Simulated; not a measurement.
# Ga2O4Cu2, r2SCAN: a self-consistent calculation at fixed positions

Program: an electronic-structure code (development build), plane waves with its own PAW datasets. The cell matches entry 1537363 of the Crystallography Open Database, at 1.031 times its volume per atom.

## Input

Lengths are in Å, energies in eV and positions fractional. Keys for the starting density, mixing and convergence are left out.

```yaml
crystal:
  lattice:
    - [11.2783733, 2.95882446, 0.0]
    - [10.50213814, 4.33641606, 2.61856363]
    - [11.2783733, 1.3775916, 2.61856363]
  atoms:
    - { symbol: Ga, position: [0.25, 0.25, 0.25] }
    - { symbol: Ga, position: [0.75, 0.75, 0.75] }
    - { symbol: O, position: [0.055, 0.055, 0.055] }
    - { symbol: O, position: [0.555, 0.555, 0.555] }
    - { symbol: O, position: [0.445, 0.445, 0.445] }
    - { symbol: O, position: [0.945, 0.945, 0.945] }
    - { symbol: Cu, position: [0.0, 0.0, 0.0] }
    - { symbol: Cu, position: [0.5, 0.5, 0.5] }
kpoints:
  mp_grid: { grid: [7, 7, 7], shift: [0.5, 0.5, 0.5] }
magnetization:
  spin_polarized: true
scf:
  occupations: { method: fermi_dirac }
hamiltonian:
  pseudopotentials: { kind: paw }
  xc: r2scan
basis:
  ecutwfc: 500
```

## Result

- Free energy: -23118.7837 eV per cell, -2889.8480 eV per atom (its zero depends on the PAW datasets)
- Energy extrapolated to zero smearing: -23118.7834 eV per cell
- Valence electrons: 88
- k-points at the start of the run: 44
- Spin: collinear, with every site's spin moment under 0.01 μB

Electrons near each atom are the smooth valence density's integral over a sphere (radii in Å: Ga 1.40, O 0.95, Cu 1.40). The spheres may overlap, only waves up to 11 Å⁻¹ are summed, and the values aren't ionic charges.

| Atom | Electrons |
|---|---|
| Ga 1 | 12.64 |
| Ga 2 | 12.64 |
| O 3 | 5.78 |
| O 4 | 5.78 |
| O 5 | 5.78 |
| O 6 | 5.78 |
| Cu 7 | 18.70 |
| Cu 8 | 18.70 |

Long-wave Fourier components of the smooth valence density, as its integral over the cell times exp(-iG·r), in electrons:

| h k l | d, Å | Re | Im |
|---|---|---|---|
| 2 2 2 | 5.763 | 1.38 | 0.00 |
| 4 4 4 | 2.881 | 36.9 | 0.00 |
| 1 0 1 | 2.619 | 23.1 | 0.00 |
| 0 1 1 | 2.619 | 23.1 | 0.00 |
| 1 1 0 | 2.619 | 23.1 | 0.00 |
| 1 2 1 | 2.533 | 46.0 | 0.00 |
| 2 1 1 | 2.533 | 46.0 | 0.00 |
| 1 1 2 | 2.533 | 46.0 | 0.00 |
| 3 2 3 | 2.259 | 27.1 | 0.00 |
| 2 3 3 | 2.259 | 27.1 | 0.00 |
| 3 3 2 | 2.259 | 27.1 | 0.00 |
| 3 4 3 | 2.103 | -3.12 | 0.00 |
| 3 3 4 | 2.103 | -3.12 | 0.00 |
| 4 3 3 | 2.103 | -3.12 | 0.00 |

This state isn't known to be the ground state.
